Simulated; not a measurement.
# In2Br2O3H4, PBE: a self-consistent calculation at fixed positions

Program: an electronic-structure code (development build), plane waves with its own PAW datasets. The cell is a crystal's, with a point defect. It was generated, and needn't be a real material.

## Input

Lengths are in Å, energies in eV and positions fractional. Keys for the starting density, mixing and convergence are left out.

```yaml
crystal:
  lattice:
    - [6.42694, -0.074048, 0.085453]
    - [-0.042293, 3.7887, 0.051354]
    - [-1.720354, 0.11268, 6.55821]
  atoms:
    - { symbol: In, position: [0.280115, 0.255395, 0.107647] }
    - { symbol: In, position: [0.716719, 0.747149, 0.893133] }
    - { symbol: Br, position: [0.225361, 0.753309, 0.421564] }
    - { symbol: Br, position: [0.77284, 0.247557, 0.573183] }
    - { symbol: O, position: [0.104673, 0.749867, 0.90707] }
    - { symbol: H, position: [0.131581, 0.749645, 0.76612] }
    - { symbol: H, position: [0.874433, 0.25622, 0.23733] }
    - { symbol: O, position: [0.533778, 0.755803, 0.156688] }
    - { symbol: O, position: [0.461163, 0.25218, 0.841661] }
    - { symbol: H, position: [0.643329, 0.755705, 0.302852] }
    - { symbol: H, position: [0.356012, 0.248253, 0.695407] }
kpoints:
  mp_grid: { grid: [3, 5, 3], shift: [0.0, 0.0, 0.5] }
magnetization:
  spin_polarized: false
scf:
  occupations: { method: fermi_dirac }
  lower_state_search: "off"
hamiltonian:
  pseudopotentials: { kind: paw }
  xc: pbe
basis:
  ecutwfc: 420
```

## Result

- Free energy: -18526.9182 eV per cell, -1684.2653 eV per atom (its zero depends on the PAW datasets)
- Energy extrapolated to zero smearing: -18526.9010 eV per cell
- Valence electrons: 62
- k-points at the start of the run: 23
- Spin: not polarised

Electrons near each atom are the smooth valence density's integral over a sphere (radii in Å: In 1.40, Br 1.40, O 0.95, H 0.66). The spheres may overlap, only waves up to 11 Å⁻¹ are summed, and the values aren't ionic charges.

| Atom | Electrons |
|---|---|
| In 1 | 11.08 |
| In 2 | 11.08 |
| Br 3 | 6.04 |
| Br 4 | 6.02 |
| O 5 | 5.71 |
| H 6 | 0.94 |
| H 7 | 0.49 |
| O 8 | 5.67 |
| O 9 | 5.69 |
| H 10 | 0.82 |
| H 11 | 0.84 |

Long-wave Fourier components of the smooth valence density, as its integral over the cell times exp(-iG·r), in electrons:

| h k l | d, Å | Re | Im |
|---|---|---|---|
| 0 0 1 | 6.579 | 17.7 | 2.82 |
| 1 0 0 | 6.238 | -8.99 | -3.57 |
| 1 0 -1 | 5.193 | 4.78 | -5.06 |
| 1 0 1 | 4.065 | -15.3 | -0.79 |
| 0 1 0 | 3.787 | -0.20 | 4.85 |
| 0 1 1 | 3.322 | -2.24 | 3.96 |
| 0 0 2 | 3.289 | 3.39 | 4.39 |
| 1 -1 0 | 3.259 | 8.22 | -3.28 |
| 1 0 -2 | 3.250 | 10.1 | -4.33 |
| 0 1 -1 | 3.243 | 1.43 | 4.13 |
| 1 1 0 | 3.216 | -8.31 | 3.55 |
| 2 0 -1 | 3.124 | -2.61 | -4.45 |
| 2 0 0 | 3.119 | -10.9 | -4.31 |
| 1 -1 -1 | 3.111 | 6.75 | -1.61 |

This state isn't known to be the ground state.
